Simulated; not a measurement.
# MnO2H2, PBE0: a self-consistent calculation at fixed positions

Program: an electronic-structure code (development build), plane waves with its own PAW datasets. The cell is strained, with displaced atoms. It was generated, and needn't be a real material.

## Input

Lengths are in Å, energies in eV and positions fractional. Keys for the starting density, mixing and convergence are left out.

```yaml
crystal:
  lattice:
    - [1.613876, 2.75301, -0.006023]
    - [-1.583025, 2.735198, -0.022567]
    - [0.022806, -0.022754, 4.368407]
  atoms:
    - { symbol: Mn, position: [0.999542, 0.01544, 0.013663], spin: 4.5 }
    - { symbol: O, position: [0.363812, 0.317615, 0.230939], spin: 0.0 }
    - { symbol: O, position: [0.665989, 0.65365, 0.765105], spin: 0.0 }
    - { symbol: H, position: [0.297856, 0.337605, 0.434172], spin: 0.0 }
    - { symbol: H, position: [0.682965, 0.671535, 0.535649], spin: 0.0 }
kpoints:
  mp_grid: { grid: [4, 4, 3], shift: [0, 0, 0] }
magnetization:
  spin_polarized: true
scf:
  occupations: { method: cold, width: 0.0931 }
hamiltonian:
  pseudopotentials: { kind: paw }
  xc: pbe0
basis:
  ecutwfc: 420
```

## Result

The hybrid ran on the mesh above. Its free energy and density were then corrected to a 6×7×4 mesh, by adding the change that a PBE run showed between the two meshes.

- Free energy: -5066.0361 eV per cell, -1013.2072 eV per atom (its zero depends on the PAW datasets)
- Valence electrons: 29
- k-points at the start of the run: 26
- Spin: collinear
- Total spin moment of the cell: about 5.0 μB

Electrons near each atom are the smooth valence density's integral over a sphere (radii in Å: Mn 1.40, O 0.95, H 0.66). The spheres may overlap, only waves up to 11 Å⁻¹ are summed, and the values aren't ionic charges. The spin moments are the program's own, from other spheres that don't overlap.

| Atom | Electrons | Spin moment, μB |
|---|---|---|
| Mn 1 | 14.53 | 4.08 |
| O 2 | 6.03 | 0.04 |
| O 3 | 5.90 | 0.05 |
| H 4 | 1.24 | 0.00 |
| H 5 | 0.97 | 0.01 |

Long-wave Fourier components of the smooth valence density, as its integral over the cell times exp(-iG·r), in electrons:

| h k l | d, Å | Re | Im |
|---|---|---|---|
| 0 0 1 | 4.368 | 12.1 | -1.13 |
| 1 0 0 | 2.776 | 4.56 | 0.45 |
| 0 1 0 | 2.749 | 5.13 | -1.35 |
| 1 1 0 | 2.744 | 5.60 | -0.90 |
| 1 0 1 | 2.347 | 2.36 | -0.20 |
| 0 1 -1 | 2.341 | 15.5 | 0.30 |
| 1 0 -1 | 2.339 | 14.8 | 0.15 |
| 1 1 -1 | 2.335 | 2.00 | 0.00 |
| 1 1 1 | 2.313 | 15.5 | -1.42 |
| 0 1 1 | 2.312 | 2.01 | -2.24 |
| 0 0 2 | 2.184 | 1.90 | -1.49 |
| 0 1 -2 | 1.722 | 9.18 | 0.85 |
| 1 0 2 | 1.720 | 8.50 | -1.17 |
| 1 1 -2 | 1.718 | 7.52 | 0.46 |

This state isn't known to be the ground state.
